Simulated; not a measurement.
# BiH, PBEsol: a self-consistent calculation at fixed positions

Program: an electronic-structure code (development build), plane waves with its own PAW datasets. The cell is a known structure type with other elements put in, at an estimated volume. It was generated, and needn't be a real material.

## Input

Lengths are in Å, energies in eV and positions fractional. Keys for the starting density, mixing and convergence are left out.

```yaml
crystal:
  lattice:
    - [0.0, 2.65693, 2.65693]
    - [2.65693, 0.0, 2.65693]
    - [2.65693, 2.65693, 0.0]
  atoms:
    - { symbol: Bi, position: [0.0, 0.0, 0.0] }
    - { symbol: H, position: [0.5, 0.5, 0.5] }
kpoints:
  mp_grid: { grid: [6, 6, 6], shift: [0.0, 0.0, 0.0] }
magnetization:
  spin_polarized: false
scf:
  occupations: { method: fermi_dirac, width: 0.0673 }
  lower_state_search: "off"
hamiltonian:
  pseudopotentials: { kind: paw }
  xc: pbesol
basis:
  ecutwfc: 420
```

## Result

- Free energy: -12256.3577 eV per cell, -6128.1788 eV per atom (its zero depends on the PAW datasets)
- Energy extrapolated to zero smearing: -12256.3517 eV per cell
- Valence electrons: 16
- k-points at the start of the run: 16
- Spin: not polarised

Electrons near each atom are the smooth valence density's integral over a sphere (radii in Å: Bi 1.40, H 0.66). The spheres may overlap, only waves up to 11 Å⁻¹ are summed, and the values aren't ionic charges.

| Atom | Electrons |
|---|---|
| Bi 1 | 12.63 |
| H 2 | 0.51 |

Long-wave Fourier components of the smooth valence density, as its integral over the cell times exp(-iG·r), in electrons:

| h k l | d, Å | Re | Im |
|---|---|---|---|
| 0 0 1 | 3.068 | 7.35 | 0.00 |
| 0 1 0 | 3.068 | 7.35 | 0.00 |
| 1 0 0 | 3.068 | 7.35 | 0.00 |
| 1 1 1 | 3.068 | 7.35 | 0.00 |
| 0 1 1 | 2.657 | 7.36 | 0.00 |
| 1 0 1 | 2.657 | 7.36 | 0.00 |
| 1 1 0 | 2.657 | 7.36 | 0.00 |
| 0 1 -1 | 1.879 | 4.22 | 0.00 |
| 1 0 -1 | 1.879 | 4.22 | 0.00 |
| 1 1 2 | 1.879 | 4.22 | 0.00 |
| 1 2 1 | 1.879 | 4.22 | 0.00 |
| 1 -1 0 | 1.879 | 4.22 | 0.00 |
| 2 1 1 | 1.879 | 4.22 | 0.00 |
| 0 1 2 | 1.602 | 2.47 | 0.00 |

This state isn't known to be the ground state.
